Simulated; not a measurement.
# HgAs2Pt6, PBE: a self-consistent calculation at fixed positions

Program: an electronic-structure code (development build), plane waves with its own PAW datasets. The cell is a known structure type with other elements put in, at an estimated volume. It was generated, and needn't be a real material.

## Input

Lengths are in Å, energies in eV and positions fractional. Keys for the starting density, mixing and convergence are left out.

```yaml
crystal:
  lattice:
    - [5.438595, 0.0, 0.0]
    - [-2.719297, 4.709965, 0.0]
    - [0.0, 0.0, 5.590084]
  atoms:
    - { symbol: Hg, position: [0.0, 0.0, 0.0] }
    - { symbol: As, position: [0.3333, 0.6667, 0.5] }
    - { symbol: As, position: [0.6667, 0.3333, 0.5] }
    - { symbol: Pt, position: [0.38, 0.0, 0.2955] }
    - { symbol: Pt, position: [0.0, 0.38, 0.2955] }
    - { symbol: Pt, position: [0.62, 0.62, 0.2955] }
    - { symbol: Pt, position: [0.0, 0.62, 0.7045] }
    - { symbol: Pt, position: [0.62, 0.0, 0.7045] }
    - { symbol: Pt, position: [0.38, 0.38, 0.7045] }
kpoints:
  mp_grid: { grid: [4, 4, 3], shift: [0.0, 0.0, 0.5] }
magnetization:
  spin_polarized: false
scf:
  occupations: { method: fermi_dirac }
  lower_state_search: "off"
hamiltonian:
  pseudopotentials: { kind: paw }
  xc: pbe
basis:
  ecutwfc: 420
```

## Result

- Free energy: -98643.3345 eV per cell, -10960.3705 eV per atom (its zero depends on the PAW datasets)
- Energy extrapolated to zero smearing: -98643.2968 eV per cell
- Valence electrons: 158
- k-points at the start of the run: 17
- Spin: not polarised

Electrons near each atom are the smooth valence density's integral over a sphere (radii in Å: Hg 1.40, As 1.40, Pt 1.40). The spheres may overlap, only waves up to 11 Å⁻¹ are summed, and the values aren't ionic charges.

| Atom | Electrons |
|---|---|
| Hg 1 | 18.94 |
| As 2 | 18.62 |
| As 3 | 18.62 |
| Pt 4 | 17.86 |
| Pt 5 | 17.86 |
| Pt 6 | 17.86 |
| Pt 7 | 17.86 |
| Pt 8 | 17.86 |
| Pt 9 | 17.86 |

Long-wave Fourier components of the smooth valence density, as its integral over the cell times exp(-iG·r), in electrons:

| h k l | d, Å | Re | Im |
|---|---|---|---|
| 0 0 1 | 5.590 | -35.0 | 0.00 |
| 0 1 0 | 4.710 | -9.46 | 0.00 |
| 1 0 0 | 4.710 | -9.46 | 0.00 |
| 1 -1 0 | 4.710 | -9.47 | 0.00 |
| 0 1 1 | 3.602 | 28.5 | 0.00 |
| 0 1 -1 | 3.602 | 28.5 | 0.00 |
| 1 0 1 | 3.602 | 28.5 | 0.00 |
| 1 0 -1 | 3.602 | 28.5 | 0.00 |
| 1 -1 1 | 3.602 | 28.6 | 0.00 |
| 1 -1 -1 | 3.602 | 28.6 | 0.00 |
| 0 0 2 | 2.795 | -19.9 | 0.00 |
| 1 1 0 | 2.719 | 2.73 | 0.00 |
| 1 -2 0 | 2.719 | 2.73 | 0.00 |
| 2 -1 0 | 2.719 | 2.73 | 0.00 |

This state isn't known to be the ground state.
